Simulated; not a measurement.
# Pd, PBE: a self-consistent calculation at fixed positions

Program: an electronic-structure code (development build), plane waves with its own PAW datasets. The system is an isolated atom, molecule or cluster in a periodic box.

## Input

Lengths are in Å, energies in eV and positions fractional. Keys for the starting density, mixing and convergence are left out.

```yaml
crystal:
  lattice:
    - [5.629536, 0.0, 0.0]
    - [0.0, 5.502872, 0.0]
    - [0.0, 0.0, 9.688121]
  atoms:
    - { symbol: Pd, position: [0.158742, 0.395017, 0.794592] }
kpoints:
  mp_grid: { grid: [1, 1, 1], shift: [0.0, 0.0, 0.0] }
magnetization:
  spin_polarized: false
scf:
  occupations: { method: fermi_dirac }
  lower_state_search: "off"
hamiltonian:
  pseudopotentials: { kind: paw }
  xc: pbe
basis:
  ecutwfc: 420
```

## Result

- Free energy: -6969.2619 eV per cell, -6969.2619 eV per atom (its zero depends on the PAW datasets)
- Energy extrapolated to zero smearing: -6969.1835 eV per cell
- Valence electrons: 18
- k-points at the start of the run: 1
- Spin: not polarised

Electrons near each atom are the smooth valence density's integral over a sphere (radii in Å: Pd 1.40). The spheres may overlap, only waves up to 11 Å⁻¹ are summed, and the values aren't ionic charges.

| Atom | Electrons |
|---|---|
| Pd 1 | 16.93 |

Long-wave Fourier components of the smooth valence density, as its integral over the cell times exp(-iG·r), in electrons:

| h k l | d, Å | Re | Im |
|---|---|---|---|
| 0 0 1 | 9.688 | 4.76 | 16.5 |
| 1 0 0 | 5.630 | 8.54 | -13.2 |
| 0 1 0 | 5.503 | -12.4 | -9.59 |
| 1 0 1 | 4.867 | 14.5 | 4.37 |
| 1 0 -1 | 4.867 | -9.94 | -11.4 |
| 0 0 2 | 4.844 | -12.8 | 8.06 |
| 0 1 1 | 4.785 | 5.57 | -14.0 |
| 0 1 -1 | 4.785 | -12.1 | 8.86 |
| 1 1 0 | 3.935 | -13.1 | 4.60 |
| 1 -1 0 | 3.935 | 1.19 | 13.8 |
| 1 0 2 | 3.672 | -0.17 | 13.4 |
| 1 0 -2 | 3.672 | -12.2 | 5.69 |
| 1 1 1 | 3.646 | -7.74 | -10.9 |
| 1 1 -1 | 3.646 | 0.77 | 13.3 |

This state isn't known to be the ground state.
